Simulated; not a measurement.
# Cl8Si4F4, PBE: a self-consistent calculation at fixed positions

Program: an electronic-structure code (development build), plane waves with its own PAW datasets. The cell is disordered. It was generated, and needn't be a real material.

## Input

Lengths are in Å, energies in eV and positions fractional. Keys for the starting density, mixing and convergence are left out.

```yaml
crystal:
  lattice:
    - [7.283309, 2.267, -0.373833]
    - [-0.39926, 7.2751, 0.762206]
    - [0.150674, 0.702104, 7.680039]
  atoms:
    - { symbol: Cl, position: [0.2876, 0.166814, 0.030865] }
    - { symbol: Cl, position: [0.554219, 0.960199, 0.350019] }
    - { symbol: Cl, position: [0.684122, 0.95041, 0.735562] }
    - { symbol: Cl, position: [0.167623, 0.81457, 0.227549] }
    - { symbol: Si, position: [0.823384, 0.675064, 0.140153] }
    - { symbol: Si, position: [0.547987, 0.408062, 0.126081] }
    - { symbol: Cl, position: [0.184678, 0.080254, 0.678764] }
    - { symbol: Cl, position: [0.187793, 0.381036, 0.337589] }
    - { symbol: Cl, position: [0.880922, 0.146207, 0.973596] }
    - { symbol: Cl, position: [0.479777, 0.561703, 0.482863] }
    - { symbol: Si, position: [0.890411, 0.135095, 0.377654] }
    - { symbol: Si, position: [0.140637, 0.515949, 0.704965] }
    - { symbol: F, position: [0.811191, 0.643535, 0.507029] }
    - { symbol: F, position: [0.789912, 0.335863, 0.643447] }
    - { symbol: F, position: [0.052862, 0.808641, 0.893408] }
    - { symbol: F, position: [0.369254, 0.758829, 0.911511] }
kpoints:
  mp_grid: { grid: [3, 3, 3], shift: [0.5, 0.0, 0.0] }
magnetization:
  spin_polarized: false
scf:
  occupations: { method: gaussian, width: 0.033 }
  lower_state_search: "off"
hamiltonian:
  pseudopotentials: { kind: paw }
  xc: pbe
basis:
  ecutwfc: 420
```

## Result

- Free energy: -14395.9786 eV per cell, -899.7487 eV per atom (its zero depends on the PAW datasets)
- Energy extrapolated to zero smearing: -14395.9700 eV per cell
- Valence electrons: 100
- k-points at the start of the run: 14
- Spin: not polarised

Electrons near each atom are the smooth valence density's integral over a sphere (radii in Å: Cl 1.28, Si 1.40, F 0.96). The spheres may overlap, only waves up to 11 Å⁻¹ are summed, and the values aren't ionic charges.

| Atom | Electrons |
|---|---|
| Cl 1 | 5.95 |
| Cl 2 | 5.93 |
| Cl 3 | 5.89 |
| Cl 4 | 5.92 |
| Si 5 | 2.22 |
| Si 6 | 2.30 |
| Cl 7 | 5.91 |
| Cl 8 | 6.00 |
| Cl 9 | 5.94 |
| Cl 10 | 5.93 |
| Si 11 | 2.27 |
| Si 12 | 2.16 |
| F 13 | 6.50 |
| F 14 | 6.47 |
| F 15 | 6.49 |
| F 16 | 6.47 |

Long-wave Fourier components of the smooth valence density, as its integral over the cell times exp(-iG·r), in electrons:

| h k l | d, Å | Re | Im |
|---|---|---|---|
| 0 0 1 | 7.559 | -2.21 | 4.32 |
| 1 0 0 | 7.408 | 5.03 | -2.93 |
| 0 1 0 | 6.973 | 6.89 | 5.67 |
| 1 1 0 | 5.834 | 4.24 | -5.96 |
| 0 1 1 | 5.726 | 13.9 | 7.13 |
| 1 0 -1 | 5.432 | 11.6 | -17.5 |
| 1 0 1 | 5.160 | -1.85 | -8.12 |
| 1 1 1 | 4.929 | 16.5 | 10.6 |
| 0 1 -1 | 4.681 | 13.7 | -2.73 |
| 1 -1 0 | 4.555 | -0.89 | 0.39 |
| 1 1 -1 | 4.359 | 6.21 | -2.24 |
| 1 -1 -1 | 4.215 | -3.77 | 0.28 |
| 0 0 2 | 3.779 | 5.05 | 6.09 |
| 2 0 0 | 3.704 | -12.2 | 1.05 |

This state isn't known to be the ground state.
